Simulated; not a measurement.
# OC2H4, B3LYP: a self-consistent calculation at fixed positions

Program: an electronic-structure code (development build), plane waves with its own PAW datasets. The system is an isolated atom, molecule or cluster in a periodic box.

## Input

Lengths are in Å, energies in eV and positions fractional. Keys for the starting density, mixing and convergence are left out.

```yaml
crystal:
  lattice:
    - [11.004721, 0.0, 0.0]
    - [0.0, 11.406229, 0.0]
    - [0.0, 0.0, 11.253863]
  atoms:
    - { symbol: O, position: [0.505431869, 0.600510279, 0.580713359], spin: -1.0 }
    - { symbol: C, position: [0.499401209, 0.568882325, 0.456584401] }
    - { symbol: C, position: [0.489750647, 0.436791405, 0.439372817], spin: 1.0 }
    - { symbol: H, position: [0.415597985, 0.607325821, 0.422703364] }
    - { symbol: H, position: [0.578773789, 0.601349018, 0.419286641] }
    - { symbol: H, position: [0.584402015, 0.39827032, 0.441061437] }
    - { symbol: H, position: [0.437017875, 0.392674179, 0.51220447] }
kpoints:
  mp_grid: { grid: [1, 1, 1], shift: [0, 0, 0] }
magnetization:
  spin_polarized: true
scf:
  occupations: { method: fermi_dirac }
hamiltonian:
  pseudopotentials: { kind: paw }
  xc: b3lyp
basis:
  ecutwfc: 420
```

## Result

- Free energy: -1133.5717 eV per cell, -161.9388 eV per atom (its zero depends on the PAW datasets)
- Energy extrapolated to zero smearing: -1133.5717 eV per cell
- Valence electrons: 18
- k-points at the start of the run: 1
- Spin: collinear
- Total spin moment of the cell: about 0.0 μB

Electrons near each atom are the smooth valence density's integral over a sphere (radii in Å: O 0.95, C 1.06, H 0.66). The spheres may overlap, only waves up to 11 Å⁻¹ are summed, and the values aren't ionic charges. The spin moments are the program's own, from other spheres that don't overlap.

| Atom | Electrons | Spin moment, μB |
|---|---|---|
| O 1 | 5.52 | -0.52 |
| C 2 | 4.78 | 0.00 |
| C 3 | 4.12 | 0.16 |
| H 4 | 0.89 | 0.01 |
| H 5 | 0.96 | -0.01 |
| H 6 | 0.83 | 0.00 |
| H 7 | 0.83 | 0.00 |

Long-wave Fourier components of the smooth valence density, as its integral over the cell times exp(-iG·r), in electrons:

| h k l | d, Å | Re | Im |
|---|---|---|---|
| 0 1 0 | 11.406 | -14.8 | 3.68 |
| 0 0 1 | 11.254 | -15.9 | -0.64 |
| 1 0 0 | 11.005 | -16.9 | 0.01 |
| 0 1 1 | 8.011 | 11.6 | -2.37 |
| 0 1 -1 | 8.011 | 14.6 | -3.80 |
| 1 1 0 | 7.920 | 13.9 | -3.56 |
| 1 -1 0 | 7.920 | 14.1 | 3.54 |
| 1 0 1 | 7.868 | 14.9 | 0.47 |
| 1 0 -1 | 7.868 | 15.0 | -0.43 |
| 1 1 1 | 6.477 | -10.7 | 2.27 |
| 1 1 -1 | 6.477 | -13.8 | 3.67 |
| 1 -1 1 | 6.477 | -13.9 | -3.43 |
| 1 -1 -1 | 6.477 | -11.0 | -2.58 |
| 0 2 0 | 5.703 | 7.15 | -5.50 |

This state isn't known to be the ground state.
